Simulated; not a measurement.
# PbWO6Sr2, r2SCAN: a self-consistent calculation at fixed positions

Program: an electronic-structure code (development build), plane waves with its own PAW datasets. The cell is a known structure type with other elements put in, at an estimated volume. It was generated, and needn't be a real material.

## Input

Lengths are in Å, energies in eV and positions fractional. Keys for the starting density, mixing and convergence are left out.

```yaml
crystal:
  lattice:
    - [0.0, 4.144414, 4.144414]
    - [4.144414, 0.0, 4.144414]
    - [4.144414, 4.144414, 0.0]
  atoms:
    - { symbol: Pb, position: [0.5, 0.5, 0.5] }
    - { symbol: W, position: [0.0, 0.0, 0.0] }
    - { symbol: O, position: [0.725, 0.275, 0.275] }
    - { symbol: O, position: [0.275, 0.725, 0.275] }
    - { symbol: O, position: [0.275, 0.725, 0.725] }
    - { symbol: O, position: [0.725, 0.275, 0.725] }
    - { symbol: O, position: [0.275, 0.275, 0.725] }
    - { symbol: O, position: [0.725, 0.725, 0.275] }
    - { symbol: Sr, position: [0.25, 0.25, 0.25] }
    - { symbol: Sr, position: [0.75, 0.75, 0.75] }
kpoints:
  mp_grid: { grid: [4, 4, 4], shift: [0.0, 0.0, 0.0] }
magnetization:
  spin_polarized: false
scf:
  occupations: { method: fermi_dirac }
  lower_state_search: "off"
hamiltonian:
  pseudopotentials: { kind: paw }
  xc: r2scan
total_charge: -1
basis:
  ecutwfc: 500
```

## Result

- Free energy: -32824.3527 eV per cell, -3282.4353 eV per atom (its zero depends on the PAW datasets)
- Energy extrapolated to zero smearing: -32824.1944 eV per cell
- Valence electrons: 85
- k-points at the start of the run: 8
- Spin: not polarised

Electrons near each atom are the smooth valence density's integral over a sphere (radii in Å: Pb 1.40, W 1.40, O 0.95, Sr 1.40). The spheres may overlap, only waves up to 11 Å⁻¹ are summed, and the values aren't ionic charges.

| Atom | Electrons |
|---|---|
| Pb 1 | 14.27 |
| W 2 | 12.18 |
| O 3 | 5.83 |
| O 4 | 5.83 |
| O 5 | 5.83 |
| O 6 | 5.83 |
| O 7 | 5.83 |
| O 8 | 5.83 |
| Sr 9 | 7.98 |
| Sr 10 | 7.98 |

Long-wave Fourier components of the smooth valence density, as its integral over the cell times exp(-iG·r), in electrons:

| h k l | d, Å | Re | Im |
|---|---|---|---|
| 0 0 1 | 4.786 | -5.07 | 0.00 |
| 0 1 0 | 4.786 | -5.07 | 0.00 |
| 1 0 0 | 4.786 | -5.07 | 0.00 |
| 1 1 1 | 4.786 | -5.07 | 0.00 |
| 0 1 1 | 4.144 | 17.9 | 0.00 |
| 1 0 1 | 4.144 | 17.9 | 0.00 |
| 1 1 0 | 4.144 | 17.9 | 0.00 |
| 0 1 -1 | 2.930 | 15.2 | 0.00 |
| 1 0 -1 | 2.930 | 15.2 | 0.00 |
| 1 1 2 | 2.930 | 15.2 | 0.00 |
| 1 2 1 | 2.930 | 15.2 | 0.00 |
| 1 -1 0 | 2.930 | 15.2 | 0.00 |
| 2 1 1 | 2.930 | 15.2 | 0.00 |
| 0 1 2 | 2.499 | 0.83 | 0.00 |

This state isn't known to be the ground state.
